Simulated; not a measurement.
# Cs4O4V2, r2SCAN +U: a self-consistent calculation at fixed positions

Program: an electronic-structure code (development build), plane waves with its own PAW datasets. The cell is a known structure type with other elements put in, at an estimated volume. It was generated, and needn't be a real material.

## Input

Lengths are in Å, energies in eV and positions fractional. Keys for the starting density, mixing and convergence are left out.

```yaml
crystal:
  lattice:
    - [0.0, 4.34815743, 0.0]
    - [4.34815743, 0.0, 0.0]
    - [4.34815743, 4.34815743, -13.72080741]
  atoms:
    - { symbol: Cs, position: [0.3451, 0.3451, 0.1549] }
    - { symbol: Cs, position: [0.3451, 0.3451, 0.6549] }
    - { symbol: Cs, position: [0.6549, 0.6549, 0.3451] }
    - { symbol: Cs, position: [0.6549, 0.6549, 0.8451] }
    - { symbol: O, position: [0.1273, 0.1273, 0.3727] }
    - { symbol: O, position: [0.1273, 0.1273, 0.8727] }
    - { symbol: O, position: [0.8727, 0.8727, 0.1273] }
    - { symbol: O, position: [0.8727, 0.8727, 0.6273] }
    - { symbol: V, position: [0.0, 0.0, 0.0], spin: 2.0 }
    - { symbol: V, position: [0.0, 0.0, 0.5], spin: -2.0 }
kpoints:
  mp_grid: { grid: [4, 4, 2], shift: [0.0, 0.0, 0.0] }
magnetization:
  spin_polarized: true
scf:
  occupations: { method: fermi_dirac }
hamiltonian:
  pseudopotentials: { kind: paw }
  xc: r2scan
  hubbard:
    projectors: all-electron-ortho-atomic
    sites: [{ species: V, l: d, u_eff: 2.41 }]
basis:
  ecutwfc: 500
```

## Result

- Free energy: -30854.1874 eV per cell, -3085.4187 eV per atom (its zero depends on the PAW datasets)
- Energy extrapolated to zero smearing: -30854.1842 eV per cell
- Valence electrons: 86
- k-points at the start of the run: 20 (the crystal's symmetry wasn't imposed)
- Spin: collinear
- Total spin moment of the cell: about 0.0 μB

Electrons near each atom are the smooth valence density's integral over a sphere (radii in Å: Cs 1.40, O 0.95, V 1.40). The spheres may overlap, only waves up to 11 Å⁻¹ are summed, and the values aren't ionic charges. The spin moments are the program's own, from other spheres that don't overlap.

| Atom | Electrons | Spin moment, μB |
|---|---|---|
| Cs 1 | 6.71 | 0.03 |
| Cs 2 | 6.71 | -0.03 |
| Cs 3 | 6.71 | -0.03 |
| Cs 4 | 6.71 | 0.03 |
| O 5 | 5.71 | 0.13 |
| O 6 | 5.71 | -0.13 |
| O 7 | 5.71 | -0.13 |
| O 8 | 5.71 | 0.13 |
| V 9 | 13.11 | 1.53 |
| V 10 | 13.11 | -1.53 |

Long-wave Fourier components of the smooth valence density, as its integral over the cell times exp(-iG·r), in electrons:

| h k l | d, Å | Re | Im |
|---|---|---|---|
| 0 0 2 | 6.860 | 12.3 | 0.00 |
| 0 1 0 | 4.145 | 24.0 | 0.00 |
| 0 1 2 | 4.145 | 24.0 | 0.00 |
| 1 0 0 | 4.145 | 24.0 | 0.00 |
| 1 0 2 | 4.145 | 24.0 | 0.00 |
| 0 0 4 | 3.430 | -13.1 | 0.00 |
| 0 1 4 | 3.151 | 16.0 | 0.00 |
| 0 1 -2 | 3.151 | 16.0 | 0.00 |
| 1 0 4 | 3.151 | 16.0 | 0.00 |
| 1 0 -2 | 3.151 | 16.0 | 0.00 |
| 1 1 2 | 3.075 | 48.1 | 0.00 |
| 1 -1 0 | 3.075 | 48.1 | 0.00 |
| 1 1 0 | 2.806 | 11.4 | 0.00 |
| 1 1 4 | 2.806 | 11.4 | 0.00 |

This state isn't known to be the ground state.
